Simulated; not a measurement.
# Ga4Sb4, a composed functional: a self-consistent calculation at fixed positions

Program: an electronic-structure code (development build), plane waves with its own PAW datasets. The cell is a slab in vacuum. It was generated, and needn't be a real material.

## Input

Lengths are in Å, energies in eV and positions fractional. Keys for the starting density, mixing and convergence are left out.

```yaml
crystal:
  lattice:
    - [4.311604, 0.0, 0.0]
    - [2.161747, -3.762329, 0.0]
    - [0.0, 0.0, 28.65652606]
  atoms:
    - { symbol: Ga, position: [0.130268, 0.114816, 0.29661655] }
    - { symbol: Ga, position: [0.421848, 0.519296, 0.41937822] }
    - { symbol: Ga, position: [0.755019, 0.892732, 0.5471151] }
    - { symbol: Ga, position: [0.074836, 0.256939, 0.66810999] }
    - { symbol: Sb, position: [0.453428, 0.49251, 0.3323332] }
    - { symbol: Sb, position: [0.739692, 0.852877, 0.45725101] }
    - { symbol: Sb, position: [0.069197, 0.240514, 0.57976306] }
    - { symbol: Sb, position: [0.38806, 0.623073, 0.70338345] }
kpoints:
  mp_grid: { grid: [5, 5, 1], shift: [0.0, 0.5, 0.0] }
magnetization:
  spin_polarized: false
scf:
  occupations: { method: fermi_dirac }
  lower_state_search: "off"
hamiltonian:
  pseudopotentials: { kind: paw }
  xc: { exchange: { rpw86: 0.7, b88: 0.3 }, correlation: pbe }
efield:
  axis: 3
  dipole_correction: true
basis:
  ecutwfc: 420
```

## Result

- Free energy: -41332.2201 eV per cell, -5166.5275 eV per atom (its zero depends on the PAW datasets)
- Energy extrapolated to zero smearing: -41332.1286 eV per cell
- Valence electrons: 112
- k-points at the start of the run: 13
- Spin: not polarised

Electrons near each atom are the smooth valence density's integral over a sphere (radii in Å: Ga 1.40, Sb 1.40). The spheres may overlap, only waves up to 11 Å⁻¹ are summed, and the values aren't ionic charges.

| Atom | Electrons |
|---|---|
| Ga 1 | 11.90 |
| Ga 2 | 12.07 |
| Ga 3 | 12.10 |
| Ga 4 | 12.10 |
| Sb 5 | 13.24 |
| Sb 6 | 13.18 |
| Sb 7 | 13.24 |
| Sb 8 | 13.08 |

Long-wave Fourier components of the smooth valence density, as its integral over the cell times exp(-iG·r), in electrons:

| h k l | d, Å | Re | Im |
|---|---|---|---|
| 0 0 1 | 28.657 | -72.9 | 0.90 |
| 0 0 2 | 14.328 | 0.89 | -0.51 |
| 0 0 3 | 9.552 | 27.7 | -0.03 |
| 0 0 4 | 7.164 | -2.17 | -0.58 |
| 0 0 5 | 5.731 | -21.2 | 1.22 |
| 0 0 6 | 4.776 | 1.69 | -0.33 |
| 0 0 7 | 4.094 | 37.5 | -1.26 |
| 0 1 0 | 3.762 | -6.03 | -4.52 |
| 1 1 0 | 3.744 | 6.40 | -8.33 |
| 1 0 0 | 3.738 | -1.86 | -10.3 |
| 0 1 1 | 3.730 | 0.92 | -0.87 |
| 0 1 -1 | 3.730 | -1.02 | -1.05 |
| 1 1 1 | 3.712 | 11.1 | -11.2 |
| 1 1 -1 | 3.712 | -3.52 | 6.79 |

This state isn't known to be the ground state.
